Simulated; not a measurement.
# Fe4O8Rb4, PBE +U: a self-consistent calculation at fixed positions

Program: an electronic-structure code (development build), plane waves with its own PAW datasets. The cell is a known structure type with other elements put in, at an estimated volume. It was generated, and needn't be a real material.

## Input

Lengths are in Å, energies in eV and positions fractional. Keys for the starting density, mixing and convergence are left out.

```yaml
crystal:
  lattice:
    - [4.82293319, 0.0, 0.0]
    - [4.82293319, -12.12796031, 0.0]
    - [0.0, 0.0, -5.47877035]
  atoms:
    - { symbol: Fe, position: [0.0, 0.0, 0.75], spin: 4.0 }
    - { symbol: Fe, position: [0.0, 0.5, 0.75], spin: 4.0 }
    - { symbol: Fe, position: [0.0, 0.0, 0.25], spin: -4.0 }
    - { symbol: Fe, position: [0.0, 0.5, 0.25], spin: -4.0 }
    - { symbol: O, position: [0.104, 0.396, 0.0] }
    - { symbol: O, position: [0.104, 0.896, 0.0] }
    - { symbol: O, position: [0.896, 0.104, 0.5] }
    - { symbol: O, position: [0.896, 0.604, 0.5] }
    - { symbol: O, position: [0.896, 0.104, 0.0] }
    - { symbol: O, position: [0.896, 0.604, 0.0] }
    - { symbol: O, position: [0.104, 0.396, 0.5] }
    - { symbol: O, position: [0.104, 0.896, 0.5] }
    - { symbol: Rb, position: [0.308, 0.192, 0.75] }
    - { symbol: Rb, position: [0.308, 0.692, 0.75] }
    - { symbol: Rb, position: [0.692, 0.308, 0.25] }
    - { symbol: Rb, position: [0.692, 0.808, 0.25] }
kpoints:
  mp_grid: { grid: [4, 2, 4], shift: [0.0, 0.0, 0.5] }
magnetization:
  spin_polarized: true
scf:
  occupations: { method: fermi_dirac }
hamiltonian:
  pseudopotentials: { kind: paw }
  xc: pbe
  hubbard:
    projectors: all-electron-ortho-atomic
    sites: [{ species: Fe, l: d, u_eff: 4.1 }]
basis:
  ecutwfc: 420
```

## Result

- Free energy: -35525.9771 eV per cell, -2220.3736 eV per atom (its zero depends on the PAW datasets)
- Energy extrapolated to zero smearing: -35525.9771 eV per cell
- Valence electrons: 148
- k-points at the start of the run: 10
- Spin: collinear
- Total spin moment of the cell: about 0.0 μB

Electrons near each atom are the smooth valence density's integral over a sphere (radii in Å: Fe 1.40, O 0.95, Rb 1.40). The spheres may overlap, only waves up to 11 Å⁻¹ are summed, and the values aren't ionic charges. The spin moments are the program's own, from other spheres that don't overlap.

| Atom | Electrons | Spin moment, μB |
|---|---|---|
| Fe 1 | 16.56 | 2.57 |
| Fe 2 | 16.56 | 2.57 |
| Fe 3 | 16.56 | -2.57 |
| Fe 4 | 16.56 | -2.57 |
| O 5 | 5.67 | 0.00 |
| O 6 | 5.67 | 0.00 |
| O 7 | 5.67 | 0.00 |
| O 8 | 5.67 | 0.00 |
| O 9 | 5.67 | 0.00 |
| O 10 | 5.67 | 0.00 |
| O 11 | 5.67 | 0.00 |
| O 12 | 5.67 | 0.00 |
| Rb 13 | 7.49 | 0.00 |
| Rb 14 | 7.49 | 0.00 |
| Rb 15 | 7.49 | 0.00 |
| Rb 16 | 7.49 | 0.00 |

Long-wave Fourier components of the smooth valence density, as its integral over the cell times exp(-iG·r), in electrons:

| h k l | d, Å | Re | Im |
|---|---|---|---|
| 0 2 0 | 6.064 | 48.1 | 0.00 |
| 1 0 0 | 4.482 | 78.8 | 0.00 |
| 1 2 0 | 4.482 | 78.8 | 0.00 |
| 0 2 1 | 4.065 | 15.2 | 0.00 |
| 0 2 -1 | 4.065 | -15.2 | 0.00 |
| 1 0 1 | 3.469 | 18.6 | 0.00 |
| 1 0 -1 | 3.469 | -18.6 | 0.00 |
| 1 2 1 | 3.469 | -18.6 | 0.00 |
| 1 2 -1 | 3.469 | 18.6 | 0.00 |
| 1 4 0 | 3.098 | 46.9 | 0.00 |
| 1 -2 0 | 3.098 | 46.9 | 0.00 |
| 0 4 0 | 3.032 | 15.5 | 0.00 |
| 0 0 2 | 2.739 | -23.5 | 0.00 |
| 1 4 1 | 2.697 | 6.67 | 0.00 |

This state isn't known to be the ground state.
